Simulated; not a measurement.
# AgTe3, PBE0: a self-consistent calculation at fixed positions

Program: an electronic-structure code (development build), plane waves with its own PAW datasets. The cell is strained, with displaced atoms. It was generated, and needn't be a real material.

## Input

Lengths are in Å, energies in eV and positions fractional. Keys for the starting density, mixing and convergence are left out.

```yaml
crystal:
  lattice:
    - [4.132413, 2.39717, 1.709167]
    - [-4.239315, 2.515993, 1.803372]
    - [0.049453, -4.934189, 1.786143]
  atoms:
    - { symbol: Ag, position: [0.988564, 0.010145, 0.031474] }
    - { symbol: Te, position: [0.469105, 0.004343, 0.447746] }
    - { symbol: Te, position: [0.565147, 0.514191, 0.023159] }
    - { symbol: Te, position: [0.015259, 0.510098, 0.513085] }
kpoints:
  mp_grid: { grid: [3, 3, 3], shift: [0, 0, 0] }
magnetization:
  spin_polarized: false
scf:
  occupations: { method: gaussian, width: 0.2274 }
hamiltonian:
  pseudopotentials: { kind: paw }
  xc: pbe0
basis:
  ecutwfc: 420
```

## Result

The hybrid ran on the mesh above. Its free energy and density were then corrected to a 4×4×4 mesh, by adding the change that a PBE run showed between the two meshes.

- Free energy: -28543.1107 eV per cell, -7135.7777 eV per atom (its zero depends on the PAW datasets)
- Valence electrons: 67
- k-points at the start of the run: 14
- Spin: not polarised

Electrons near each atom are the smooth valence density's integral over a sphere (radii in Å: Ag 1.40, Te 1.40). The spheres may overlap, only waves up to 11 Å⁻¹ are summed, and the values aren't ionic charges.

| Atom | Electrons |
|---|---|
| Ag 1 | 18.02 |
| Te 2 | 14.05 |
| Te 3 | 14.05 |
| Te 4 | 14.05 |

Long-wave Fourier components of the smooth valence density, as the integral over the cell of the density times exp(-iG·r), in electrons:

| h k l | d, Å | Re | Im |
|---|---|---|---|
| 0 1 0 | 4.333 | 3.46 | 0.53 |
| 0 0 1 | 4.323 | 3.64 | -7.66 |
| 0 1 -1 | 4.298 | 4.04 | 5.79 |
| 1 0 0 | 4.219 | 4.53 | 2.37 |
| 1 0 -1 | 4.193 | 3.22 | 5.71 |
| 1 -1 0 | 4.184 | 2.99 | -3.86 |
| 1 1 -1 | 3.018 | 39.8 | -2.83 |
| 1 -1 -1 | 3.009 | 39.9 | 1.99 |
| 1 -1 1 | 3.004 | 38.3 | -1.26 |
| 0 1 1 | 2.505 | 3.09 | -4.45 |
| 0 2 -1 | 2.490 | 3.52 | 3.80 |
| 1 1 0 | 2.487 | 2.22 | -3.67 |
| 0 1 -2 | 2.484 | 0.80 | -3.66 |
| 1 0 1 | 2.481 | 3.10 | 7.94 |

This state isn't known to be the ground state.
